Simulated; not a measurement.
# Cd2Se2, PBE: a self-consistent calculation at fixed positions

Program: an electronic-structure code (development build), plane waves with its own PAW datasets. The cell is strained, with displaced atoms. It was generated, and needn't be a real material.

## Input

Lengths are in Å, energies in eV and positions fractional. Keys for the starting density, mixing and convergence are left out.

```yaml
crystal:
  lattice:
    - [4.3483, -0.030859, 0.004726]
    - [-2.200875, 3.859389, 0.044309]
    - [0.007715, 0.087981, 7.03445]
  atoms:
    - { symbol: Cd, position: [0.279965, 0.641864, 0.022334] }
    - { symbol: Cd, position: [0.6516, 0.277839, 0.539455] }
    - { symbol: Se, position: [0.346959, 0.696029, 0.406253] }
    - { symbol: Se, position: [0.68717, 0.381648, 0.879942] }
kpoints:
  mp_grid: { grid: [5, 5, 3], shift: [0.0, 0.0, 0.5] }
magnetization:
  spin_polarized: false
scf:
  occupations: { method: gaussian, width: 0.0296 }
  lower_state_search: "off"
hamiltonian:
  pseudopotentials: { kind: paw }
  xc: pbe
basis:
  ecutwfc: 420
```

## Result

- Free energy: -27448.9864 eV per cell, -6862.2466 eV per atom (its zero depends on the PAW datasets)
- Energy extrapolated to zero smearing: -27448.9864 eV per cell
- Valence electrons: 72
- k-points at the start of the run: 38
- Spin: not polarised

Electrons near each atom are the smooth valence density's integral over a sphere (radii in Å: Cd 1.40, Se 1.40). The spheres may overlap, only waves up to 11 Å⁻¹ are summed, and the values aren't ionic charges.

| Atom | Electrons |
|---|---|
| Cd 1 | 18.70 |
| Cd 2 | 18.82 |
| Se 3 | 15.07 |
| Se 4 | 15.15 |

Long-wave Fourier components of the smooth valence density, as its integral over the cell times exp(-iG·r), in electrons:

| h k l | d, Å | Re | Im |
|---|---|---|---|
| 0 0 1 | 7.033 | -1.16 | 3.83 |
| 0 1 0 | 3.843 | -25.7 | 0.20 |
| 1 -1 0 | 3.807 | -32.2 | -0.84 |
| 1 0 0 | 3.762 | -23.5 | -1.24 |
| 0 0 2 | 3.516 | 32.5 | 12.0 |
| 0 1 1 | 3.408 | 7.10 | 6.83 |
| 1 -1 -1 | 3.362 | -13.5 | 5.06 |
| 0 1 -1 | 3.338 | -26.0 | 12.9 |
| 1 0 1 | 3.337 | -9.85 | -10.5 |
| 1 -1 1 | 3.334 | 20.1 | 4.78 |
| 1 0 -1 | 3.298 | 25.0 | -8.43 |
| 0 1 2 | 2.627 | -16.0 | -5.48 |
| 1 -1 -2 | 2.596 | -17.7 | 6.18 |
| 1 0 2 | 2.587 | -10.9 | -10.2 |

This state isn't known to be the ground state.
